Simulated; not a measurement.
# Fe6Ga6Sc, a composed functional: a self-consistent calculation at fixed positions

Program: an electronic-structure code (development build), plane waves with its own PAW datasets. The cell is strained, with displaced atoms. It was generated, and needn't be a real material.

## Input

Lengths are in Å, energies in eV and positions fractional. Keys for the starting density, mixing and convergence are left out.

```yaml
crystal:
  lattice:
    - [-0.006622, 0.051254, 4.960914]
    - [4.358547, -4.376863, 2.430818]
    - [4.217767, 4.232576, -2.441965]
  atoms:
    - { symbol: Fe, position: [0.4846, 0.771551, 0.744718] }
    - { symbol: Fe, position: [0.512475, 0.238137, 0.253043] }
    - { symbol: Ga, position: [0.305556, 0.123117, 0.801517] }
    - { symbol: Ga, position: [0.703971, 0.808354, 0.194458] }
    - { symbol: Ga, position: [0.976119, 0.369971, 0.329505] }
    - { symbol: Ga, position: [0.026473, 0.676151, 0.656213] }
    - { symbol: Sc, position: [0.016528, 0.024297, 0.009892] }
    - { symbol: Ga, position: [0.34307, 0.656066, 0.331444] }
    - { symbol: Ga, position: [0.65515, 0.381859, 0.710245] }
    - { symbol: Fe, position: [0.498253, 0.963159, 0.489365] }
    - { symbol: Fe, position: [0.990385, 0.958885, 0.465082] }
    - { symbol: Fe, position: [0.475141, 0.517148, 0.030942] }
    - { symbol: Fe, position: [0.016603, 0.496013, 0.986482] }
kpoints:
  mp_grid: { grid: [4, 3, 3], shift: [0.5, 0.5, 0.5] }
magnetization:
  spin_polarized: false
scf:
  occupations: { method: fermi_dirac }
  lower_state_search: "off"
hamiltonian:
  pseudopotentials: { kind: paw }
  xc: { exchange: { rpw86: 0.71, slater: 0.29 }, correlation: lda }
basis:
  ecutwfc: 420
```

## Result

- Free energy: -51995.4064 eV per cell, -3999.6466 eV per atom (its zero depends on the PAW datasets)
- Energy extrapolated to zero smearing: -51995.0477 eV per cell
- Valence electrons: 185
- k-points at the start of the run: 18
- Spin: not polarised

Electrons near each atom are the smooth valence density's integral over a sphere (radii in Å: Fe 1.40, Ga 1.40, Sc 1.40). The spheres may overlap, only waves up to 11 Å⁻¹ are summed, and the values aren't ionic charges.

| Atom | Electrons |
|---|---|
| Fe 1 | 16.23 |
| Fe 2 | 15.79 |
| Ga 3 | 12.38 |
| Ga 4 | 12.53 |
| Ga 5 | 12.17 |
| Ga 6 | 12.36 |
| Sc 7 | 9.54 |
| Ga 8 | 12.51 |
| Ga 9 | 12.26 |
| Fe 10 | 16.07 |
| Fe 11 | 16.24 |
| Fe 12 | 16.16 |
| Fe 13 | 16.06 |

Long-wave Fourier components of the smooth valence density, as its integral over the cell times exp(-iG·r), in electrons:

| h k l | d, Å | Re | Im |
|---|---|---|---|
| 0 1 0 | 6.197 | -4.28 | 13.4 |
| 0 0 1 | 5.990 | -4.38 | -5.65 |
| 1 0 0 | 4.342 | -16.2 | -4.00 |
| 0 1 -1 | 4.328 | -20.6 | -11.6 |
| 1 0 -1 | 4.297 | -7.29 | -1.66 |
| 1 1 0 | 4.289 | -1.28 | -4.18 |
| 0 1 1 | 4.286 | -39.0 | -8.23 |
| 1 1 -1 | 4.266 | -20.6 | -0.80 |
| 1 -1 0 | 3.104 | -4.77 | -0.17 |
| 0 2 0 | 3.098 | 11.6 | 8.07 |
| 1 -1 -1 | 3.079 | 0.49 | 9.06 |
| 1 0 1 | 3.048 | 6.74 | -2.34 |
| 1 2 0 | 3.046 | -6.19 | -2.22 |
| 1 2 -1 | 3.045 | -6.24 | 1.65 |

This state isn't known to be the ground state.
